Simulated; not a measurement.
# Pd4Cl4B4, a composed functional: a self-consistent calculation at fixed positions

Program: an electronic-structure code (development build), plane waves with its own PAW datasets. The cell is a known structure type with other elements put in, at an estimated volume. It was generated, and needn't be a real material.

## Input

Lengths are in Å, energies in eV and positions fractional. Keys for the starting density, mixing and convergence are left out.

```yaml
crystal:
  lattice:
    - [5.571695, 0.0, 0.0]
    - [0.0, 5.571695, 0.0]
    - [0.0, 0.0, 5.571695]
  atoms:
    - { symbol: Pd, position: [0.99802, 0.99802, 0.99802] }
    - { symbol: Pd, position: [0.50198, 0.00198, 0.49802] }
    - { symbol: Pd, position: [0.49802, 0.50198, 0.00198] }
    - { symbol: Pd, position: [0.00198, 0.49802, 0.50198] }
    - { symbol: Cl, position: [0.62709, 0.62709, 0.62709] }
    - { symbol: Cl, position: [0.87291, 0.37291, 0.12709] }
    - { symbol: Cl, position: [0.12709, 0.87291, 0.37291] }
    - { symbol: Cl, position: [0.37291, 0.12709, 0.87291] }
    - { symbol: B, position: [0.37278, 0.37278, 0.37278] }
    - { symbol: B, position: [0.12722, 0.62722, 0.87278] }
    - { symbol: B, position: [0.87278, 0.12722, 0.62722] }
    - { symbol: B, position: [0.62722, 0.87278, 0.12722] }
kpoints:
  mp_grid: { grid: [3, 3, 3], shift: [0.5, 0.5, 0.5] }
magnetization:
  spin_polarized: false
scf:
  occupations: { method: fermi_dirac }
  lower_state_search: "off"
hamiltonian:
  pseudopotentials: { kind: paw }
  xc: { exchange: rpbe, correlation: lyp }
basis:
  ecutwfc: 420
```

## Result

- Free energy: -32868.9427 eV per cell, -2739.0786 eV per atom (its zero depends on the PAW datasets)
- Energy extrapolated to zero smearing: -32868.9404 eV per cell
- Valence electrons: 112
- k-points at the start of the run: 4
- Spin: not polarised

Electrons near each atom are the smooth valence density's integral over a sphere (radii in Å: Pd 1.40, Cl 1.28, B 1.15). The spheres may overlap, only waves up to 11 Å⁻¹ are summed, and the values aren't ionic charges.

| Atom | Electrons |
|---|---|
| Pd 1 | 17.62 |
| Pd 2 | 17.62 |
| Pd 3 | 17.62 |
| Pd 4 | 17.62 |
| Cl 5 | 6.49 |
| Cl 6 | 6.49 |
| Cl 7 | 6.49 |
| Cl 8 | 6.49 |
| B 9 | 2.36 |
| B 10 | 2.36 |
| B 11 | 2.36 |
| B 12 | 2.36 |

Long-wave Fourier components of the smooth valence density, as its integral over the cell times exp(-iG·r), in electrons:

| h k l | d, Å | Re | Im |
|---|---|---|---|
| 0 1 1 | 3.940 | 0.00 | -4.71 |
| 0 1 -1 | 3.940 | 0.00 | -4.71 |
| 1 0 1 | 3.940 | 0.00 | -4.71 |
| 1 0 -1 | 3.940 | 0.00 | 4.71 |
| 1 1 0 | 3.940 | 0.00 | -4.71 |
| 1 -1 0 | 3.940 | 0.00 | -4.71 |
| 1 1 1 | 3.217 | 41.9 | -3.58 |
| 1 1 -1 | 3.217 | 41.9 | 3.58 |
| 1 -1 1 | 3.217 | 41.9 | 3.58 |
| 1 -1 -1 | 3.217 | 41.9 | -3.58 |
| 0 0 2 | 2.786 | 43.1 | 0.00 |
| 0 2 0 | 2.786 | 43.1 | 0.00 |
| 2 0 0 | 2.786 | 43.1 | 0.00 |
| 0 1 2 | 2.492 | 0.00 | 5.91 |

This state isn't known to be the ground state.
